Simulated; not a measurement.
# PF3, PBEsol: a self-consistent calculation at fixed positions

Program: an electronic-structure code (development build), plane waves with its own PAW datasets. The system is an isolated atom, molecule or cluster in a periodic box.

## Input

Lengths are in Å, energies in eV and positions fractional. Keys for the starting density, mixing and convergence are left out.

```yaml
crystal:
  lattice:
    - [11.025848, 0.0, 0.0]
    - [0.0, 11.928732, 0.0]
    - [0.0, 0.0, 11.619529]
  atoms:
    - { symbol: P, position: [0.567281515, 0.523185275, 0.525697824] }
    - { symbol: F, position: [0.432718485, 0.517682142, 0.58939058] }
    - { symbol: F, position: [0.521497855, 0.600033942, 0.41060942] }
    - { symbol: F, position: [0.560426025, 0.399966058, 0.465448748] }
kpoints:
  mp_grid: { grid: [1, 1, 1], shift: [0.0, 0.0, 0.0] }
magnetization:
  spin_polarized: false
scf:
  occupations: { method: fermi_dirac }
  lower_state_search: "off"
hamiltonian:
  pseudopotentials: { kind: paw }
  xc: pbesol
basis:
  ecutwfc: 420
```

## Result

- Free energy: -3142.1039 eV per cell, -785.5260 eV per atom (its zero depends on the PAW datasets)
- Energy extrapolated to zero smearing: -3142.1039 eV per cell
- Valence electrons: 26
- k-points at the start of the run: 1
- Spin: not polarised

Electrons near each atom are the smooth valence density's integral over a sphere (radii in Å: P 1.39, F 0.96). The spheres may overlap, only waves up to 11 Å⁻¹ are summed, and the values aren't ionic charges.

| Atom | Electrons |
|---|---|
| P 1 | 6.58 |
| F 2 | 6.73 |
| F 3 | 6.70 |
| F 4 | 6.74 |

Long-wave Fourier components of the smooth valence density, as its integral over the cell times exp(-iG·r), in electrons:

| h k l | d, Å | Re | Im |
|---|---|---|---|
| 0 1 0 | 11.929 | -22.5 | 1.43 |
| 0 0 1 | 11.620 | -22.9 | -0.82 |
| 1 0 0 | 11.026 | -23.6 | 2.40 |
| 0 1 1 | 8.323 | 20.6 | -0.84 |
| 0 1 -1 | 8.323 | 19.0 | -0.58 |
| 1 1 0 | 8.097 | 21.4 | -3.10 |
| 1 -1 0 | 8.097 | 19.4 | -0.13 |
| 1 0 1 | 7.998 | 23.0 | -1.38 |
| 1 0 -1 | 7.998 | 18.5 | -3.57 |
| 1 1 1 | 6.643 | -21.8 | 2.44 |
| 1 1 -1 | 6.643 | -16.0 | 2.64 |
| 1 -1 1 | 6.643 | -18.0 | 0.68 |
| 1 -1 -1 | 6.643 | -15.7 | 1.22 |
| 0 2 0 | 5.964 | 13.9 | -2.52 |

This state isn't known to be the ground state.
